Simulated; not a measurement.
# N4Be4Ca2, r2SCAN: a self-consistent calculation at fixed positions

Program: an electronic-structure code (development build), plane waves with its own PAW datasets. The cell is strained, with displaced atoms. It was generated, and needn't be a real material.

## Input

Lengths are in Å, energies in eV and positions fractional. Keys for the starting density, mixing and convergence are left out.

```yaml
crystal:
  lattice:
    - [-2.7511, 2.729124, 3.408416]
    - [2.759243, -2.76044, 3.440315]
    - [2.737357, 2.746697, -3.433732]
  atoms:
    - { symbol: "N", position: [0.338883, 0.803726, 0.157539] }
    - { symbol: "N", position: [0.846038, 0.680789, 0.49819] }
    - { symbol: "N", position: [0.680298, 0.141324, 0.827089] }
    - { symbol: "N", position: [0.160701, 0.329427, 0.472763] }
    - { symbol: Be, position: [0.882107, 0.383495, 0.259238] }
    - { symbol: Be, position: [0.352932, 0.127952, 0.489542] }
    - { symbol: Be, position: [0.122416, 0.632127, 0.746249] }
    - { symbol: Be, position: [0.628566, 0.903683, 0.509404] }
    - { symbol: Ca, position: [0.255315, 0.240723, 0.99644] }
    - { symbol: Ca, position: [0.741644, 0.726068, 0.970311] }
kpoints:
  mp_grid: { grid: [4, 4, 5], shift: [0.0, 0.0, 0.0] }
magnetization:
  spin_polarized: false
scf:
  occupations: { method: fermi_dirac, width: 0.058 }
  lower_state_search: "off"
hamiltonian:
  pseudopotentials: { kind: paw }
  xc: r2scan
basis:
  ecutwfc: 500
```

## Result

- Free energy: -5567.4537 eV per cell, -556.7454 eV per atom (its zero depends on the PAW datasets)
- Energy extrapolated to zero smearing: -5567.4537 eV per cell
- Valence electrons: 48
- k-points at the start of the run: 42
- Spin: not polarised

Electrons near each atom are the smooth valence density's integral over a sphere (radii in Å: N 1.02, Be 1.31, Ca 1.40). The spheres may overlap, only waves up to 11 Å⁻¹ are summed, and the values aren't ionic charges.

| Atom | Electrons |
|---|---|
| N 1 | 5.13 |
| N 2 | 5.14 |
| N 3 | 5.16 |
| N 4 | 5.20 |
| Be 5 | 4.30 |
| Be 6 | 3.64 |
| Be 7 | 4.08 |
| Be 8 | 4.74 |
| Ca 9 | 8.56 |
| Ca 10 | 8.55 |

Long-wave Fourier components of the smooth valence density, as the integral over the cell of the density times exp(-iG·r), in electrons:

| h k l | d, Å | Re | Im |
|---|---|---|---|
| 0 1 -1 | 4.296 | 0.70 | -1.05 |
| 0 1 0 | 4.292 | -0.28 | 0.75 |
| 1 0 -1 | 4.282 | 0.82 | 0.01 |
| 1 0 0 | 4.258 | 0.20 | 0.04 |
| 1 -1 0 | 3.889 | 7.70 | 0.67 |
| 0 0 1 | 3.870 | 7.48 | 0.85 |
| 1 1 -1 | 3.424 | 6.35 | -0.90 |
| 1 -1 -1 | 2.748 | 3.34 | -0.84 |
| 1 -1 1 | 2.738 | 4.20 | 0.39 |
| 0 2 -1 | 2.580 | -13.3 | -3.28 |
| 1 1 -2 | 2.571 | -13.6 | 2.43 |
| 2 0 -1 | 2.560 | -13.6 | 1.53 |
| 1 1 0 | 2.558 | -13.3 | -0.36 |
| 1 -2 0 | 2.321 | -7.78 | 1.12 |

This state isn't known to be the ground state.
